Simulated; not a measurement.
# Si4Zr2, r2SCAN: a self-consistent calculation at fixed positions

Program: an electronic-structure code (development build), plane waves with its own PAW datasets. The cell is a known structure type with other elements put in, at an estimated volume. It was generated, and needn't be a real material.

## Input

Lengths are in Å, energies in eV and positions fractional. Keys for the starting density, mixing and convergence are left out.

```yaml
crystal:
  lattice:
    - [3.629921, 0.0, 0.0]
    - [1.81496, -7.201517, 0.0]
    - [0.0, 0.0, -3.599276]
  atoms:
    - { symbol: Si, position: [0.441, 0.118, 0.75] }
    - { symbol: Si, position: [0.559, 0.882, 0.25] }
    - { symbol: Zr, position: [0.106, 0.788, 0.75] }
    - { symbol: Zr, position: [0.894, 0.212, 0.25] }
    - { symbol: Si, position: [0.75, 0.5, 0.75] }
    - { symbol: Si, position: [0.25, 0.5, 0.25] }
kpoints:
  mp_grid: { grid: [5, 3, 5], shift: [0.0, 0.0, 0.0] }
magnetization:
  spin_polarized: false
scf:
  occupations: { method: cold, width: 0.0601 }
  lower_state_search: "off"
hamiltonian:
  pseudopotentials: { kind: paw }
  xc: r2scan
basis:
  ecutwfc: 500
```

## Result

- Free energy: -10949.9913 eV per cell, -1824.9986 eV per atom (its zero depends on the PAW datasets)
- Energy extrapolated to zero smearing: -10949.9912 eV per cell
- Valence electrons: 40
- k-points at the start of the run: 24
- Spin: not polarised

Electrons near each atom are the smooth valence density's integral over a sphere (radii in Å: Si 1.40, Zr 1.40). The spheres may overlap, only waves up to 11 Å⁻¹ are summed, and the values aren't ionic charges.

| Atom | Electrons |
|---|---|
| Si 1 | 3.71 |
| Si 2 | 3.71 |
| Zr 3 | 10.37 |
| Zr 4 | 10.37 |
| Si 5 | 3.60 |
| Si 6 | 3.60 |

Long-wave Fourier components of the smooth valence density, as its integral over the cell times exp(-iG·r), in electrons:

| h k l | d, Å | Re | Im |
|---|---|---|---|
| 0 1 0 | 7.202 | 3.23 | 0.00 |
| 0 2 0 | 3.601 | -9.31 | 0.00 |
| 1 0 0 | 3.520 | 8.14 | 0.00 |
| 1 1 0 | 3.520 | 8.15 | 0.00 |
| 0 1 1 | 3.220 | -10.7 | 0.00 |
| 0 1 -1 | 3.220 | 10.7 | 0.00 |
| 1 2 0 | 2.896 | -5.64 | 0.00 |
| 1 -1 0 | 2.896 | -5.64 | 0.00 |
| 0 2 1 | 2.546 | -3.11 | 0.00 |
| 0 2 -1 | 2.546 | 3.11 | 0.00 |
| 1 0 1 | 2.517 | 5.07 | 0.00 |
| 1 0 -1 | 2.517 | -5.07 | 0.00 |
| 1 1 1 | 2.517 | -5.06 | 0.00 |
| 1 1 -1 | 2.517 | 5.06 | 0.00 |

This state isn't known to be the ground state.
